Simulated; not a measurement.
# N6FeC6Ag3, PBE: a self-consistent calculation at fixed positions

Program: an electronic-structure code (development build), plane waves with its own PAW datasets. The cell is a slab in vacuum. It was generated, and needn't be a real material.

## Input

Lengths are in Å, energies in eV and positions fractional. Keys for the starting density, mixing and convergence are left out.

```yaml
crystal:
  lattice:
    - [6.74246, 0.0, 0.0]
    - [3.133075, 5.568237, 0.0]
    - [0.0, 0.0, 23.78839087]
  atoms:
    - { symbol: "N", position: [0.030659, 0.317397, 0.49556222] }
    - { symbol: "N", position: [0.685721, 0.973911, 0.49461823] }
    - { symbol: "N", position: [0.374333, 0.626953, 0.49597054] }
    - { symbol: "N", position: [0.396942, 0.946895, 0.64177627] }
    - { symbol: "N", position: [0.055241, 0.602008, 0.64255948] }
    - { symbol: "N", position: [0.716468, 0.282365, 0.64268285] }
    - { symbol: Fe, position: [0.014206, 0.987292, 0.41181143] }
    - { symbol: C, position: [0.027139, 0.206233, 0.45987688] }
    - { symbol: C, position: [0.802067, 0.977819, 0.45879121] }
    - { symbol: C, position: [0.246557, 0.759542, 0.45939374] }
    - { symbol: C, position: [0.223293, 0.000176, 0.36070787] }
    - { symbol: C, position: [0.999903, 0.771079, 0.35731715] }
    - { symbol: C, position: [0.777431, 0.218415, 0.35857156] }
    - { symbol: Ag, position: [0.040707, 0.469279, 0.56779808] }
    - { symbol: Ag, position: [0.541376, 0.960945, 0.56794135] }
    - { symbol: Ag, position: [0.542565, 0.460189, 0.56784902] }
kpoints:
  mp_grid: { grid: [3, 3, 1], shift: [0.5, 0.5, 0.0] }
magnetization:
  spin_polarized: false
scf:
  occupations: { method: fermi_dirac }
  lower_state_search: "off"
hamiltonian:
  pseudopotentials: { kind: paw }
  xc: pbe
efield:
  axis: 3
  dipole_correction: true
basis:
  ecutwfc: 420
```

## Result

- Free energy: -31024.2799 eV per cell, -1939.0175 eV per atom (its zero depends on the PAW datasets)
- Energy extrapolated to zero smearing: -31023.9203 eV per cell
- Valence electrons: 127
- k-points at the start of the run: 5
- Spin: not polarised

Electrons near each atom are the smooth valence density's integral over a sphere (radii in Å: N 1.02, Fe 1.40, C 1.06, Ag 1.40). The spheres may overlap, only waves up to 11 Å⁻¹ are summed, and the values aren't ionic charges.

| Atom | Electrons |
|---|---|
| N 1 | 5.53 |
| N 2 | 5.37 |
| N 3 | 5.22 |
| N 4 | 4.21 |
| N 5 | 4.23 |
| N 6 | 4.16 |
| Fe 7 | 17.47 |
| C 8 | 4.88 |
| C 9 | 4.66 |
| C 10 | 4.38 |
| C 11 | 3.12 |
| C 12 | 3.10 |
| C 13 | 3.04 |
| Ag 14 | 18.18 |
| Ag 15 | 18.11 |
| Ag 16 | 18.02 |

Long-wave Fourier components of the smooth valence density, as the integral over the cell of the density times exp(-iG·r), in electrons:

| h k l | d, Å | Re | Im |
|---|---|---|---|
| 0 0 1 | 23.788 | -108 | 14.1 |
| 0 0 2 | 11.894 | 62.3 | -24.1 |
| 0 0 3 | 7.929 | -13.6 | 28.1 |
| 0 0 4 | 5.947 | -17.9 | -26.3 |
| 1 0 0 | 5.876 | 6.38 | 2.69 |
| 1 0 1 | 5.705 | -6.69 | -21.2 |
| 1 0 -1 | 5.705 | -1.22 | 16.5 |
| 1 1 0 | 5.658 | 5.33 | 0.95 |
| 0 1 0 | 5.568 | 5.96 | -1.87 |
| 1 1 1 | 5.504 | -3.51 | -19.6 |
| 1 1 -1 | 5.504 | -2.75 | 18.2 |
| 0 1 1 | 5.422 | -1.35 | -17.0 |
| 0 1 -1 | 5.422 | -5.95 | 20.4 |
| 1 0 2 | 5.268 | 3.22 | 32.5 |

This state isn't known to be the ground state. Spin polarisation was switched off, and a magnetic state may lie much lower.
